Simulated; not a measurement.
# Ir2Re2Sn8, r2SCAN: a self-consistent calculation at fixed positions

Program: an electronic-structure code (development build), plane waves with its own PAW datasets. The cell is a known structure type with other elements put in, then strained and with its atoms displaced. It was generated, and needn't be a real material.

## Input

Lengths are in Å, energies in eV and positions fractional. Keys for the starting density, mixing and convergence are left out.

```yaml
crystal:
  lattice:
    - [0.002083, 6.436936, 0.002511]
    - [6.435894, 0.002083, -0.003114]
    - [3.221669, 3.217348, -5.543103]
  atoms:
    - { symbol: Ir, position: [0.265112, 0.250697, 0.500617] }
    - { symbol: Ir, position: [0.771488, 0.762057, 0.482367] }
    - { symbol: Re, position: [0.004948, 0.010784, 0.016894] }
    - { symbol: Re, position: [0.490282, 0.512532, 0.997699] }
    - { symbol: Sn, position: [0.718757, 0.5273, 0.238943] }
    - { symbol: Sn, position: [0.541424, 0.010517, 0.267267] }
    - { symbol: Sn, position: [0.024047, 0.206528, 0.26043] }
    - { symbol: Sn, position: [0.213769, 0.717814, 0.2522] }
    - { symbol: Sn, position: [0.788295, 0.261456, 0.765859] }
    - { symbol: Sn, position: [0.975835, 0.796561, 0.742098] }
    - { symbol: Sn, position: [0.497868, 0.99012, 0.712109] }
    - { symbol: Sn, position: [0.279837, 0.482931, 0.733494] }
kpoints:
  mp_grid: { grid: [3, 3, 3], shift: [0.0, 0.0, 0.5] }
magnetization:
  spin_polarized: false
scf:
  occupations: { method: cold, width: 0.1452 }
  lower_state_search: "off"
hamiltonian:
  pseudopotentials: { kind: paw }
  xc: r2scan
basis:
  ecutwfc: 500
```

## Result

- Free energy: -93964.2536 eV per cell, -7830.3545 eV per atom (its zero depends on the PAW datasets)
- Energy extrapolated to zero smearing: -93964.2524 eV per cell
- Valence electrons: 176
- k-points at the start of the run: 14
- Spin: not polarised

Electrons near each atom are the smooth valence density's integral over a sphere (radii in Å: Ir 1.40, Re 1.40, Sn 1.40). The spheres may overlap, only waves up to 11 Å⁻¹ are summed, and the values aren't ionic charges.

| Atom | Electrons |
|---|---|
| Ir 1 | 16.20 |
| Ir 2 | 16.29 |
| Re 3 | 13.93 |
| Re 4 | 13.71 |
| Sn 5 | 12.44 |
| Sn 6 | 12.49 |
| Sn 7 | 12.52 |
| Sn 8 | 12.46 |
| Sn 9 | 12.40 |
| Sn 10 | 12.43 |
| Sn 11 | 12.46 |
| Sn 12 | 12.42 |

Long-wave Fourier components of the smooth valence density, as its integral over the cell times exp(-iG·r), in electrons:

| h k l | d, Å | Re | Im |
|---|---|---|---|
| 1 0 0 | 5.568 | 1.67 | 1.54 |
| 0 1 1 | 5.568 | -1.16 | -0.91 |
| 1 0 1 | 5.565 | 3.73 | 0.38 |
| 0 1 0 | 5.564 | 4.53 | 0.50 |
| 0 0 1 | 5.543 | -8.52 | -3.04 |
| 1 1 1 | 4.553 | 22.9 | -6.46 |
| 1 -1 0 | 4.550 | 22.9 | 4.51 |
| 1 -1 -1 | 3.519 | -0.65 | 4.08 |
| 1 1 2 | 3.518 | -5.45 | -0.84 |
| 1 1 0 | 3.518 | -0.77 | 5.62 |
| 1 -1 1 | 3.515 | -2.92 | -0.67 |
| 2 0 1 | 3.219 | 10.7 | -2.65 |
| 0 2 1 | 3.218 | 15.0 | -4.66 |
| 0 1 2 | 3.206 | 0.05 | -1.88 |

This state isn't known to be the ground state.
